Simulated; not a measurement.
# F6KYCs2, r2SCAN with spin-orbit coupling: a self-consistent calculation at fixed positions

Program: an electronic-structure code (development build), plane waves with its own PAW datasets. The cell is strained, with displaced atoms. It was generated, and needn't be a real material.

## Input

Lengths are in Å, energies in eV and positions fractional. Keys for the starting density, mixing and convergence are left out.

```yaml
crystal:
  lattice:
    - [0.050784, 4.829556, 4.735448]
    - [4.710762, 0.074763, 4.711469]
    - [4.793208, 4.888022, -0.007682]
  atoms:
    - { symbol: F, position: [0.76767, 0.215905, 0.226246] }
    - { symbol: F, position: [0.2818, 0.742269, 0.2079] }
    - { symbol: F, position: [0.252007, 0.811113, 0.745921] }
    - { symbol: F, position: [0.751256, 0.200511, 0.839548] }
    - { symbol: F, position: [0.205522, 0.254019, 0.748215] }
    - { symbol: F, position: [0.762684, 0.780769, 0.199383] }
    - { symbol: K, position: [0.526669, 0.481839, 0.497157] }
    - { symbol: "Y", position: [0.000798, 0.984782, 0.999826] }
    - { symbol: Cs, position: [0.244378, 0.214658, 0.272364] }
    - { symbol: Cs, position: [0.721992, 0.727385, 0.792929] }
kpoints:
  mp_grid: { grid: [4, 4, 3], shift: [0.0, 0.0, 0.5] }
magnetization:
  noncollinear: true
  spin_orbit: true
scf:
  occupations: { method: fermi_dirac }
hamiltonian:
  pseudopotentials: { kind: paw_fr }
  xc: r2scan
basis:
  ecutwfc: 500
```

## Result

- Free energy: -21619.3919 eV per cell, -2161.9392 eV per atom (its zero depends on the PAW datasets)
- Energy extrapolated to zero smearing: -21619.3919 eV per cell
- Valence electrons: 80
- k-points at the start of the run: 26
- Spin: spinor wavefunctions, with every site's spin moment under 0.01 μB

Electrons near each atom are the smooth valence density's integral over a sphere (radii in Å: F 0.96, K 1.40, Y 1.40, Cs 1.40). The spheres may overlap, only waves up to 11 Å⁻¹ are summed, and the values aren't ionic charges.

| Atom | Electrons |
|---|---|
| F 1 | 6.74 |
| F 2 | 6.71 |
| F 3 | 6.76 |
| F 4 | 6.78 |
| F 5 | 6.72 |
| F 6 | 6.76 |
| K 7 | 7.87 |
| Y 8 | 9.25 |
| Cs 9 | 6.67 |
| Cs 10 | 6.68 |

Long-wave Fourier components of the smooth valence density, as its integral over the cell times exp(-iG·r), in electrons:

| h k l | d, Å | Re | Im |
|---|---|---|---|
| 0 0 1 | 5.551 | 9.95 | -0.69 |
| 1 1 1 | 5.538 | 8.59 | 0.65 |
| 1 0 0 | 5.461 | 1.93 | 1.36 |
| 0 1 0 | 5.424 | 8.20 | -0.11 |
| 1 0 1 | 4.820 | 17.0 | 6.99 |
| 1 1 0 | 4.727 | 16.4 | -3.60 |
| 0 1 1 | 4.725 | 16.7 | 2.95 |
| 1 1 2 | 3.422 | 9.77 | 5.14 |
| 2 1 1 | 3.381 | 7.45 | -1.42 |
| 0 1 -1 | 3.369 | 9.02 | 1.76 |
| 1 0 -1 | 3.353 | 5.87 | 4.09 |
| 1 2 1 | 3.331 | 8.90 | 5.51 |
| 1 -1 0 | 3.328 | 7.46 | 2.81 |
| 2 1 2 | 2.920 | 0.27 | 3.59 |

This state isn't known to be the ground state.
